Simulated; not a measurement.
# B2Ru3Er, PBE with spin-orbit coupling: a self-consistent calculation at fixed positions

Program: an electronic-structure code (development build), plane waves with its own PAW datasets. The cell matches entry 1510672 of the Crystallography Open Database, at 0.992 times its volume per atom.

## Input

Lengths are in Å, energies in eV and positions fractional. Keys for the starting density, mixing and convergence are left out.

```yaml
crystal:
  lattice:
    - [5.45281429, 0.0, 0.0]
    - [-2.72640714, 4.72227481, 0.0]
    - [0.0, 0.0, 3.00917152]
  atoms:
    - { symbol: B, position: [0.3333, 0.6667, 0.0] }
    - { symbol: B, position: [0.6666, 0.3333, 0.0] }
    - { symbol: Ru, position: [0.5, 0.0, 0.5], spin: 2, spin_axis: [0.68134, 0.33703, 0.64976] }
    - { symbol: Ru, position: [0.5, 0.5, 0.5], spin: 2, spin_axis: [0.68134, 0.33703, 0.64976] }
    - { symbol: Ru, position: [0.0, 0.5, 0.5], spin: 2, spin_axis: [0.68134, 0.33703, 0.64976] }
    - { symbol: Er, position: [0.0, 0.0, 0.0], spin: 3, spin_axis: [0.68134, 0.33703, 0.64976] }
kpoints:
  mp_grid: { grid: [4, 4, 6], shift: [0.0, 0.0, 0.0] }
magnetization:
  noncollinear: true
  spin_orbit: true
scf:
  occupations: { method: fermi_dirac }
hamiltonian:
  pseudopotentials: { kind: paw_fr }
  xc: pbe
basis:
  ecutwfc: 420
```

## Result

- Free energy: -30056.5783 eV per cell, -5009.4297 eV per atom (its zero depends on the PAW datasets)
- Energy extrapolated to zero smearing: -30056.4802 eV per cell
- Valence electrons: 76
- k-points at the start of the run: 96
- Spin: spinor wavefunctions
- Total spin moment of the cell: about (2.1, 0.4, 1.0) μB

Electrons near each atom are the smooth valence density's integral over a sphere (radii in Å: B 1.15, Ru 1.40, Er 1.40). The spheres may overlap, only waves up to 11 Å⁻¹ are summed, and the values aren't ionic charges. The spin moments are the program's own, under a smooth weight round each atom that overlaps its neighbours', so an atom can show some of a neighbour's spin and they needn't add up to the total.

| Atom | Electrons | Spin moment (x, y, z), μB |
|---|---|---|
| B 1 | 3.21 | 0.00, 0.00, 0.00 |
| B 2 | 3.21 | 0.00, 0.00, 0.00 |
| Ru 3 | 15.56 | 0.01, 0.00, 0.00 |
| Ru 4 | 15.56 | 0.01, 0.00, 0.01 |
| Ru 5 | 15.56 | 0.01, 0.00, 0.00 |
| Er 6 | 20.02 | 2.02, 0.40, 0.98 |

Long-wave Fourier components of the smooth valence density, as its integral over the cell times exp(-iG·r), in electrons:

| h k l | d, Å | Re | Im |
|---|---|---|---|
| 1 0 0 | 4.722 | 3.01 | 0.00 |
| 1 -1 0 | 4.722 | 3.01 | 0.00 |
| 0 1 0 | 4.722 | 3.01 | 0.00 |
| 0 0 1 | 3.009 | -11.7 | 0.00 |
| 2 -1 0 | 2.726 | 6.90 | 0.00 |
| 1 1 0 | 2.726 | 6.90 | 0.00 |
| 1 -2 0 | 2.726 | 6.90 | 0.00 |
| 1 0 1 | 2.538 | 19.9 | 0.00 |
| 1 0 -1 | 2.538 | 19.9 | 0.00 |
| 1 -1 1 | 2.538 | 19.9 | 0.00 |
| 1 -1 -1 | 2.538 | 19.9 | 0.00 |
| 0 1 1 | 2.538 | 19.9 | 0.00 |
| 0 1 -1 | 2.538 | 19.9 | 0.00 |
| 2 0 0 | 2.361 | 33.2 | 0.00 |

This state isn't known to be the ground state. An open f shell has many self-consistent states, and a run often ends in a higher one.
